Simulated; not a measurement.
# LuB2Co3, a composed functional: a self-consistent calculation at fixed positions

Program: an electronic-structure code (development build), plane waves with its own PAW datasets. The cell matches entry 1510620 of the Crystallography Open Database, at 0.981 times its volume per atom.

## Input

Lengths are in Å, energies in eV and positions fractional. Keys for the starting density, mixing and convergence are left out.

```yaml
crystal:
  lattice:
    - [4.92734521, 0.0, 0.0]
    - [-2.4636726, 4.26720614, 0.0]
    - [0.0, 0.0, 3.01562668]
  atoms:
    - { symbol: Lu, position: [0.0, 0.0, 0.0], spin: 0.0 }
    - { symbol: B, position: [0.3333, 0.6667, 0.0], spin: 0.0 }
    - { symbol: B, position: [0.6666, 0.3333, 0.0], spin: 0.0 }
    - { symbol: Co, position: [0.5, 0.0, 0.5], spin: 3.0 }
    - { symbol: Co, position: [0.5, 0.5, 0.5], spin: -3.0 }
    - { symbol: Co, position: [0.0, 0.5, 0.5], spin: 3.0 }
kpoints:
  mp_grid: { grid: [4, 4, 6], shift: [0, 0, 0] }
magnetization:
  spin_polarized: true
scf:
  occupations: { method: fermi_dirac }
hamiltonian:
  pseudopotentials: { kind: paw }
  xc:
    exchange: pbe
    correlation: pbe
    exx: [{ coeff: 0.189, omega: 0.79 }, { coeff: 0.091 }]
basis:
  ecutwfc: 420
```

## Result

- Free energy: -30419.7671 eV per cell, -5069.9612 eV per atom (its zero depends on the PAW datasets)
- Energy extrapolated to zero smearing: -30419.7468 eV per cell
- Valence electrons: 82
- k-points at the start of the run: 40
- Spin: collinear
- Total spin moment of the cell: about 0.2 μB

Electrons near each atom are the smooth valence density's integral over a sphere (radii in Å: Lu 1.40, B 1.15, Co 1.39). The spheres may overlap, only waves up to 11 Å⁻¹ are summed, and the values aren't ionic charges. The spin moments are the program's own, from other spheres that don't overlap.

| Atom | Electrons | Spin moment, μB |
|---|---|---|
| Lu 1 | 22.96 | -0.03 |
| B 2 | 3.11 | -0.02 |
| B 3 | 3.11 | -0.01 |
| Co 4 | 17.50 | 0.60 |
| Co 5 | 17.50 | -0.82 |
| Co 6 | 17.50 | 0.60 |

Long-wave Fourier components of the smooth valence density, as its integral over the cell times exp(-iG·r), in electrons:

| h k l | d, Å | Re | Im |
|---|---|---|---|
| 0 1 0 | 4.267 | 3.74 | 0.00 |
| 1 0 0 | 4.267 | 3.74 | 0.00 |
| 1 -1 0 | 4.267 | 3.73 | 0.00 |
| 0 0 1 | 3.016 | -18.0 | 0.00 |
| 1 1 0 | 2.464 | 5.58 | 0.00 |
| 1 -2 0 | 2.464 | 5.58 | 0.00 |
| 2 -1 0 | 2.464 | 5.58 | 0.00 |
| 0 1 1 | 2.463 | 25.4 | 0.00 |
| 0 1 -1 | 2.463 | 25.4 | 0.00 |
| 1 0 1 | 2.463 | 25.4 | 0.00 |
| 1 0 -1 | 2.463 | 25.4 | 0.00 |
| 1 -1 1 | 2.463 | 25.4 | 0.00 |
| 1 -1 -1 | 2.463 | 25.4 | 0.00 |
| 0 2 0 | 2.134 | 42.9 | 0.00 |

This state isn't known to be the ground state.
